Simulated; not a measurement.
# Sr2F12Cr2, r2SCAN: a self-consistent calculation at fixed positions

Program: an electronic-structure code (development build), plane waves with its own PAW datasets. The cell is a known structure type with other elements put in, then strained and with its atoms displaced. It was generated, and needn't be a real material.

## Input

Lengths are in Å, energies in eV and positions fractional. Keys for the starting density, mixing and convergence are left out.

```yaml
crystal:
  lattice:
    - [4.725669, 0.019667, 0.080088]
    - [0.019667, 4.844126, -0.029907]
    - [0.137733, -0.051433, 8.231112]
  atoms:
    - { symbol: Sr, position: [0.011565, 0.996569, 0.997953] }
    - { symbol: Sr, position: [0.995617, 0.993024, 0.497122] }
    - { symbol: F, position: [0.201684, 0.197118, 0.251299] }
    - { symbol: F, position: [0.795427, 0.214817, 0.750703] }
    - { symbol: F, position: [0.807569, 0.803516, 0.25702] }
    - { symbol: F, position: [0.195479, 0.804513, 0.745463] }
    - { symbol: F, position: [0.80966, 0.793423, 0.749595] }
    - { symbol: F, position: [0.184959, 0.81309, 0.248564] }
    - { symbol: F, position: [0.183252, 0.206509, 0.748612] }
    - { symbol: F, position: [0.805388, 0.190038, 0.239745] }
    - { symbol: F, position: [0.994255, 0.499916, 0.503156] }
    - { symbol: F, position: [0.503317, 0.03775, 0.001097] }
    - { symbol: F, position: [0.504489, 0.492271, 0.999616] }
    - { symbol: F, position: [0.499644, 0.495913, 0.501198] }
    - { symbol: Cr, position: [0.498458, 0.496268, 0.245832] }
    - { symbol: Cr, position: [0.492915, 0.514769, 0.753996] }
kpoints:
  mp_grid: { grid: [4, 4, 3], shift: [0.0, 0.0, 0.5] }
magnetization:
  spin_polarized: false
scf:
  occupations: { method: fermi_dirac, width: 0.0321 }
  lower_state_search: "off"
hamiltonian:
  pseudopotentials: { kind: paw }
  xc: r2scan
basis:
  ecutwfc: 500
```

## Result

- Free energy: -23592.0986 eV per cell, -1474.5062 eV per atom (its zero depends on the PAW datasets)
- Energy extrapolated to zero smearing: -23592.0690 eV per cell
- Valence electrons: 132
- k-points at the start of the run: 26
- Spin: not polarised

Electrons near each atom are the smooth valence density's integral over a sphere (radii in Å: Sr 1.40, F 0.96, Cr 1.40). The spheres may overlap, only waves up to 11 Å⁻¹ are summed, and the values aren't ionic charges.

| Atom | Electrons |
|---|---|
| Sr 1 | 8.16 |
| Sr 2 | 8.14 |
| F 3 | 6.72 |
| F 4 | 6.71 |
| F 5 | 6.73 |
| F 6 | 6.74 |
| F 7 | 6.73 |
| F 8 | 6.74 |
| F 9 | 6.72 |
| F 10 | 6.73 |
| F 11 | 6.72 |
| F 12 | 6.75 |
| F 13 | 6.68 |
| F 14 | 6.66 |
| Cr 15 | 13.04 |
| Cr 16 | 13.20 |

Long-wave Fourier components of the smooth valence density, as its integral over the cell times exp(-iG·r), in electrons:

| h k l | d, Å | Re | Im |
|---|---|---|---|
| 0 0 1 | 8.227 | 0.56 | 0.14 |
| 0 1 0 | 4.844 | -5.62 | -1.07 |
| 1 0 0 | 4.723 | -3.82 | -0.11 |
| 0 1 -1 | 4.197 | 13.3 | -0.28 |
| 1 0 1 | 4.157 | -13.3 | -0.12 |
| 0 1 1 | 4.151 | 11.1 | -4.56 |
| 0 0 2 | 4.114 | -33.3 | -0.72 |
| 1 0 -1 | 4.038 | -13.5 | -0.28 |
| 1 1 0 | 3.396 | 35.0 | 1.46 |
| 1 -1 0 | 3.367 | 34.8 | -2.66 |
| 1 1 1 | 3.156 | 3.06 | 0.82 |
| 1 0 2 | 3.155 | 1.88 | 0.61 |
| 0 1 -2 | 3.155 | 4.19 | -2.14 |
| 1 -1 1 | 3.153 | -1.46 | -2.69 |

This state isn't known to be the ground state.
